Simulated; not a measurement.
# Ba3O14Y2Cu6, r2SCAN: a self-consistent calculation at fixed positions

Program: an electronic-structure code (development build), plane waves with its own PAW datasets. The cell is a crystal's, with a point defect. It was generated, and needn't be a real material.

## Input

Lengths are in Å, energies in eV and positions fractional. Keys for the starting density, mixing and convergence are left out.

```yaml
crystal:
  lattice:
    - [7.254869, -0.141077, 0.221542]
    - [-0.072115, 3.960682, -0.029883]
    - [3.958618, -0.157928, 11.186189]
  atoms:
    - { symbol: Ba, position: [0.660208, 0.498301, 0.191974] }
    - { symbol: Ba, position: [0.344243, 0.488661, 0.814519] }
    - { symbol: Ba, position: [0.84144, 0.472986, 0.803406] }
    - { symbol: O, position: [0.988964, 0.513507, 0.004038] }
    - { symbol: O, position: [0.49752, 0.49241, 0.00083] }
    - { symbol: O, position: [0.429633, 0.984906, 0.163688] }
    - { symbol: O, position: [0.92538, 0.028078, 0.166936] }
    - { symbol: O, position: [0.075046, 0.005055, 0.836287] }
    - { symbol: O, position: [0.579878, 0.001059, 0.830718] }
    - { symbol: "Y", position: [0.007085, 0.51613, 0.493628] }
    - { symbol: "Y", position: [0.502127, 0.481183, 0.498932] }
    - { symbol: O, position: [0.056985, 0.006363, 0.380159] }
    - { symbol: O, position: [0.55903, 0.984367, 0.372441] }
    - { symbol: O, position: [0.432246, 0.994188, 0.635529] }
    - { symbol: O, position: [0.934248, 0.012546, 0.621719] }
    - { symbol: Cu, position: [0.012278, 0.980455, 0.992967] }
    - { symbol: Cu, position: [0.504852, 0.020794, 0.000139] }
    - { symbol: Cu, position: [0.317106, 0.998558, 0.347844] }
    - { symbol: Cu, position: [0.818533, 0.002027, 0.353703] }
    - { symbol: Cu, position: [0.153142, 0.031706, 0.66416] }
    - { symbol: Cu, position: [0.662197, 0.991743, 0.65715] }
    - { symbol: O, position: [0.324216, 0.521951, 0.362802] }
    - { symbol: O, position: [0.817713, 0.489978, 0.363604] }
    - { symbol: O, position: [0.180999, 0.49722, 0.627107] }
    - { symbol: O, position: [0.698045, 0.50422, 0.614538] }
kpoints:
  mp_grid: { grid: [3, 5, 2], shift: [0.0, 0.5, 0.0] }
magnetization:
  spin_polarized: false
scf:
  occupations: { method: fermi_dirac }
  lower_state_search: "off"
hamiltonian:
  pseudopotentials: { kind: paw }
  xc: r2scan
basis:
  ecutwfc: 500
```

## Result

- Free energy: -73365.6563 eV per cell, -2934.6263 eV per atom (its zero depends on the PAW datasets)
- Energy extrapolated to zero smearing: -73365.4428 eV per cell
- Valence electrons: 250
- k-points at the start of the run: 16
- Spin: not polarised

Electrons near each atom are the smooth valence density's integral over a sphere (radii in Å: Ba 1.40, O 0.95, Y 1.40, Cu 1.40). The spheres may overlap, only waves up to 11 Å⁻¹ are summed, and the values aren't ionic charges.

| Atom | Electrons |
|---|---|
| Ba 1 | 7.50 |
| Ba 2 | 7.50 |
| Ba 3 | 7.52 |
| O 4 | 5.61 |
| O 5 | 5.59 |
| O 6 | 5.58 |
| O 7 | 5.53 |
| O 8 | 5.79 |
| O 9 | 5.75 |
| Y 10 | 9.09 |
| Y 11 | 9.01 |
| O 12 | 5.76 |
| O 13 | 5.79 |
| O 14 | 5.78 |
| O 15 | 5.78 |
| Cu 16 | 19.39 |
| Cu 17 | 19.26 |
| Cu 18 | 19.53 |
| Cu 19 | 19.47 |
| Cu 20 | 19.59 |
| Cu 21 | 19.74 |
| O 22 | 5.73 |
| O 23 | 5.71 |
| O 24 | 5.76 |
| O 25 | 5.77 |

Long-wave Fourier components of the smooth valence density, as its integral over the cell times exp(-iG·r), in electrons:

| h k l | d, Å | Re | Im |
|---|---|---|---|
| 0 0 1 | 11.059 | -24.2 | 9.43 |
| 1 0 1 | 7.007 | 3.00 | 5.64 |
| 1 0 0 | 6.763 | -2.86 | 6.91 |
| 0 0 2 | 5.530 | 8.93 | 8.21 |
| 1 0 2 | 5.329 | 8.04 | 0.40 |
| 1 0 -1 | 5.018 | -7.44 | -5.50 |
| 0 1 0 | 3.958 | 75.7 | -3.85 |
| 1 0 3 | 3.880 | 0.00 | -6.05 |
| 0 1 -1 | 3.743 | 0.13 | 1.41 |
| 0 1 1 | 3.711 | 6.82 | -0.71 |
| 0 0 3 | 3.687 | 84.8 | -6.61 |
| 1 0 -2 | 3.678 | -1.65 | -4.04 |
| 2 0 1 | 3.621 | 95.3 | 4.21 |
| 1 -1 1 | 3.507 | -5.73 | -5.40 |

This state isn't known to be the ground state.
